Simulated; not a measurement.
# Ag, a composed functional: a self-consistent calculation at fixed positions

Program: an electronic-structure code (development build), plane waves with its own PAW datasets. The system is an isolated atom, molecule or cluster in a periodic box.

## Input

Lengths are in Å, energies in eV and positions fractional. Keys for the starting density, mixing and convergence are left out.

```yaml
crystal:
  lattice:
    - [9.230861, 0.0, 0.0]
    - [0.0, 8.340841, 0.0]
    - [0.0, 0.0, 8.80671]
  atoms:
    - { symbol: Ag, position: [0.874017, 0.128393, 0.556715] }
kpoints:
  mp_grid: { grid: [1, 1, 1], shift: [0.0, 0.0, 0.0] }
magnetization:
  spin_polarized: false
scf:
  occupations: { method: fermi_dirac }
  lower_state_search: "off"
hamiltonian:
  pseudopotentials: { kind: paw }
  xc: { exchange: r2scan, correlation: pbe }
basis:
  ecutwfc: 500
```

## Result

- Free energy: -7600.2539 eV per cell, -7600.2539 eV per atom (its zero depends on the PAW datasets)
- Energy extrapolated to zero smearing: -7600.1846 eV per cell
- Valence electrons: 19
- k-points at the start of the run: 1
- Spin: not polarised

Electrons near each atom are the smooth valence density's integral over a sphere (radii in Å: Ag 1.40). The spheres may overlap, only waves up to 11 Å⁻¹ are summed, and the values aren't ionic charges.

| Atom | Electrons |
|---|---|
| Ag 1 | 17.82 |

Long-wave Fourier components of the smooth valence density, as its integral over the cell times exp(-iG·r), in electrons:

| h k l | d, Å | Re | Im |
|---|---|---|---|
| 1 0 0 | 9.231 | 12.7 | 12.9 |
| 0 0 1 | 8.807 | -16.9 | 6.27 |
| 0 1 0 | 8.341 | 12.4 | -12.9 |
| 1 0 1 | 6.372 | -15.6 | -7.24 |
| 1 0 -1 | 6.372 | -7.05 | -15.7 |
| 1 1 0 | 6.189 | 17.1 | -0.26 |
| 1 -1 0 | 6.189 | -0.47 | 17.1 |
| 0 1 1 | 6.056 | -6.73 | 15.6 |
| 0 1 -1 | 6.056 | -15.3 | 7.40 |
| 1 1 1 | 5.064 | -15.1 | 5.90 |
| 1 1 -1 | 5.064 | -15.3 | -5.44 |
| 1 -1 1 | 5.064 | -5.25 | -15.4 |
| 1 -1 -1 | 5.064 | 6.09 | -15.1 |
| 2 0 0 | 4.615 | -0.20 | 15.8 |

This state isn't known to be the ground state.
